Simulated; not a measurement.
# Ni2Cl4, PBE: a self-consistent calculation at fixed positions

Program: an electronic-structure code (development build), plane waves with its own PAW datasets. The cell is a known structure type with other elements put in, at an estimated volume. It was generated, and needn't be a real material.

## Input

Lengths are in Å, energies in eV and positions fractional. Keys for the starting density, mixing and convergence are left out.

```yaml
crystal:
  lattice:
    - [5.70069194, 0.0, 0.0]
    - [0.0, 5.70069194, 0.0]
    - [0.0, 0.0, 3.7473594]
  atoms:
    - { symbol: Ni, position: [0.0, 0.0, 0.0], spin: 2.0 }
    - { symbol: Ni, position: [0.5, 0.5, 0.5], spin: 2.0 }
    - { symbol: Cl, position: [0.304, 0.304, 0.0] }
    - { symbol: Cl, position: [0.696, 0.696, 0.0] }
    - { symbol: Cl, position: [0.804, 0.196, 0.5] }
    - { symbol: Cl, position: [0.196, 0.804, 0.5] }
kpoints:
  mp_grid: { grid: [3, 3, 5], shift: [0.0, 0.0, 0.5] }
magnetization:
  spin_polarized: true
scf:
  occupations: { method: fermi_dirac }
hamiltonian:
  pseudopotentials: { kind: paw }
  xc: pbe
basis:
  ecutwfc: 420
```

## Result

- Free energy: -16000.7222 eV per cell, -2666.7870 eV per atom (its zero depends on the PAW datasets)
- Energy extrapolated to zero smearing: -16000.7174 eV per cell
- Valence electrons: 64
- k-points at the start of the run: 23 (the crystal's symmetry wasn't imposed)
- Spin: collinear
- Total spin moment of the cell: about 0.0 μB

Electrons near each atom are the smooth valence density's integral over a sphere (radii in Å: Ni 1.38, Cl 1.28). The spheres may overlap, only waves up to 11 Å⁻¹ are summed, and the values aren't ionic charges. The spin moments are the program's own, from other spheres that don't overlap.

| Atom | Electrons | Spin moment, μB |
|---|---|---|
| Ni 1 | 17.18 | -1.39 |
| Ni 2 | 17.18 | 1.39 |
| Cl 3 | 6.21 | 0.06 |
| Cl 4 | 6.21 | 0.06 |
| Cl 5 | 6.21 | -0.06 |
| Cl 6 | 6.21 | -0.06 |

Long-wave Fourier components of the smooth valence density, as its integral over the cell times exp(-iG·r), in electrons:

| h k l | d, Å | Re | Im |
|---|---|---|---|
| 1 1 0 | 4.031 | 32.0 | 0.00 |
| 1 -1 0 | 4.031 | 32.0 | 0.00 |
| 0 1 1 | 3.131 | 22.5 | 0.00 |
| 0 1 -1 | 3.131 | 22.5 | 0.00 |
| 1 0 1 | 3.131 | 22.5 | 0.00 |
| 1 0 -1 | 3.131 | 22.5 | 0.00 |
| 0 2 0 | 2.850 | 16.3 | 0.00 |
| 2 0 0 | 2.850 | 16.3 | 0.00 |
| 1 1 1 | 2.745 | -10.8 | 0.00 |
| 1 1 -1 | 2.745 | -10.8 | 0.00 |
| 1 -1 1 | 2.745 | 10.8 | 0.00 |
| 1 -1 -1 | 2.745 | 10.8 | 0.00 |
| 1 2 0 | 2.549 | 6.32 | 0.00 |
| 1 -2 0 | 2.549 | -6.32 | 0.00 |

This state isn't known to be the ground state.
